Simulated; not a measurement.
# CsZn4P3, PBE: a self-consistent calculation at fixed positions

Program: an electronic-structure code (development build), plane waves with its own PAW datasets. The cell is a known structure type with other elements put in, at an estimated volume. It was generated, and needn't be a real material.

## Input

Lengths are in Å, energies in eV and positions fractional. Keys for the starting density, mixing and convergence are left out.

```yaml
crystal:
  lattice:
    - [4.148538, 0.0, 0.0]
    - [0.0, 4.148538, 0.0]
    - [0.0, 0.0, 10.290353]
  atoms:
    - { symbol: Cs, position: [0.0, 0.0, 0.5] }
    - { symbol: Zn, position: [0.0, 0.5, 0.15773] }
    - { symbol: Zn, position: [0.5, 0.0, 0.15773] }
    - { symbol: Zn, position: [0.0, 0.5, 0.84227] }
    - { symbol: Zn, position: [0.5, 0.0, 0.84227] }
    - { symbol: P, position: [0.5, 0.5, 0.28642] }
    - { symbol: P, position: [0.5, 0.5, 0.71358] }
    - { symbol: P, position: [0.0, 0.0, 0.0] }
kpoints:
  mp_grid: { grid: [4, 4, 2], shift: [0.0, 0.0, 0.5] }
magnetization:
  spin_polarized: false
scf:
  occupations: { method: fermi_dirac }
  lower_state_search: "off"
hamiltonian:
  pseudopotentials: { kind: paw }
  xc: pbe
basis:
  ecutwfc: 420
```

## Result

- Free energy: -21216.2879 eV per cell, -2652.0360 eV per atom (its zero depends on the PAW datasets)
- Energy extrapolated to zero smearing: -21216.2747 eV per cell
- Valence electrons: 72
- k-points at the start of the run: 6
- Spin: not polarised

Electrons near each atom are the smooth valence density's integral over a sphere (radii in Å: Cs 1.40, Zn 1.40, P 1.39). The spheres may overlap, only waves up to 11 Å⁻¹ are summed, and the values aren't ionic charges.

| Atom | Electrons |
|---|---|
| Cs 1 | 6.68 |
| Zn 2 | 11.25 |
| Zn 3 | 11.25 |
| Zn 4 | 11.25 |
| Zn 5 | 11.25 |
| P 6 | 4.53 |
| P 7 | 4.53 |
| P 8 | 4.63 |

Long-wave Fourier components of the smooth valence density, as its integral over the cell times exp(-iG·r), in electrons:

| h k l | d, Å | Re | Im |
|---|---|---|---|
| 0 0 1 | 10.290 | 19.7 | 0.00 |
| 0 0 2 | 5.145 | -13.6 | 0.00 |
| 0 1 0 | 4.149 | 1.70 | 0.00 |
| 1 0 0 | 4.149 | 1.70 | 0.00 |
| 0 1 1 | 3.848 | -0.42 | 0.00 |
| 0 1 -1 | 3.848 | -0.42 | 0.00 |
| 1 0 1 | 3.848 | -0.42 | 0.00 |
| 1 0 -1 | 3.848 | -0.42 | 0.00 |
| 0 0 3 | 3.430 | -34.0 | 0.00 |
| 0 1 2 | 3.229 | 9.30 | 0.00 |
| 0 1 -2 | 3.229 | 9.30 | 0.00 |
| 1 0 2 | 3.229 | 9.30 | 0.00 |
| 1 0 -2 | 3.229 | 9.30 | 0.00 |
| 1 1 0 | 2.933 | -25.2 | 0.00 |

This state isn't known to be the ground state.
